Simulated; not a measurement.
# S2CuSc, PBE: a self-consistent calculation at fixed positions

Program: an electronic-structure code (development build), plane waves with its own PAW datasets. The cell is a slab in vacuum. It was generated, and needn't be a real material.

## Input

Lengths are in Å, energies in eV and positions fractional. Keys for the starting density, mixing and convergence are left out.

```yaml
crystal:
  lattice:
    - [5.884529, 0.0, 0.0]
    - [0.224147, 3.708945, 0.0]
    - [0.0, 0.0, 19.2880381]
  atoms:
    - { symbol: S, position: [0.792848, 0.077423, 0.55931236] }
    - { symbol: S, position: [0.228404, 0.572012, 0.50601035] }
    - { symbol: Cu, position: [0.428419, 0.030418, 0.55483984] }
    - { symbol: Sc, position: [0.970183, 0.080278, 0.44068764] }
kpoints:
  mp_grid: { grid: [3, 5, 1], shift: [0.0, 0.0, 0.0] }
magnetization:
  spin_polarized: false
scf:
  occupations: { method: fermi_dirac }
hamiltonian:
  pseudopotentials: { kind: paw }
  xc: pbe
efield:
  axis: 3
  dipole_correction: true
basis:
  ecutwfc: 420
```

## Result

- Free energy: -10565.2426 eV per cell, -2641.3107 eV per atom (its zero depends on the PAW datasets)
- Energy extrapolated to zero smearing: -10565.1800 eV per cell
- Valence electrons: 42
- k-points at the start of the run: 8
- Spin: not polarised

Electrons near each atom are the smooth valence density's integral over a sphere (radii in Å: S 1.32, Cu 1.40, Sc 1.40). The spheres may overlap, only waves up to 11 Å⁻¹ are summed, and the values aren't ionic charges.

| Atom | Electrons |
|---|---|
| S 1 | 5.22 |
| S 2 | 5.27 |
| Cu 3 | 18.47 |
| Sc 4 | 9.35 |

Long-wave Fourier components of the smooth valence density, as its integral over the cell times exp(-iG·r), in electrons:

| h k l | d, Å | Re | Im |
|---|---|---|---|
| 0 0 1 | 19.288 | -39.2 | 4.89 |
| 0 0 2 | 9.644 | 31.4 | -9.11 |
| 0 0 3 | 6.429 | -20.6 | 12.0 |
| 1 0 0 | 5.874 | -4.90 | -5.99 |
| 1 0 1 | 5.619 | 6.27 | -1.92 |
| 1 0 -1 | 5.619 | 3.18 | 13.8 |
| 1 0 2 | 5.017 | -7.14 | 8.64 |
| 1 0 -2 | 5.017 | -1.17 | -20.2 |
| 0 0 4 | 4.822 | 8.94 | -13.2 |
| 1 0 3 | 4.337 | 7.30 | -13.4 |
| 1 0 -3 | 4.337 | -1.11 | 23.9 |
| 0 0 5 | 3.858 | 1.67 | 12.6 |
| 1 0 4 | 3.727 | -6.58 | 15.8 |
| 1 0 -4 | 3.727 | 3.51 | -24.4 |

This state isn't known to be the ground state.
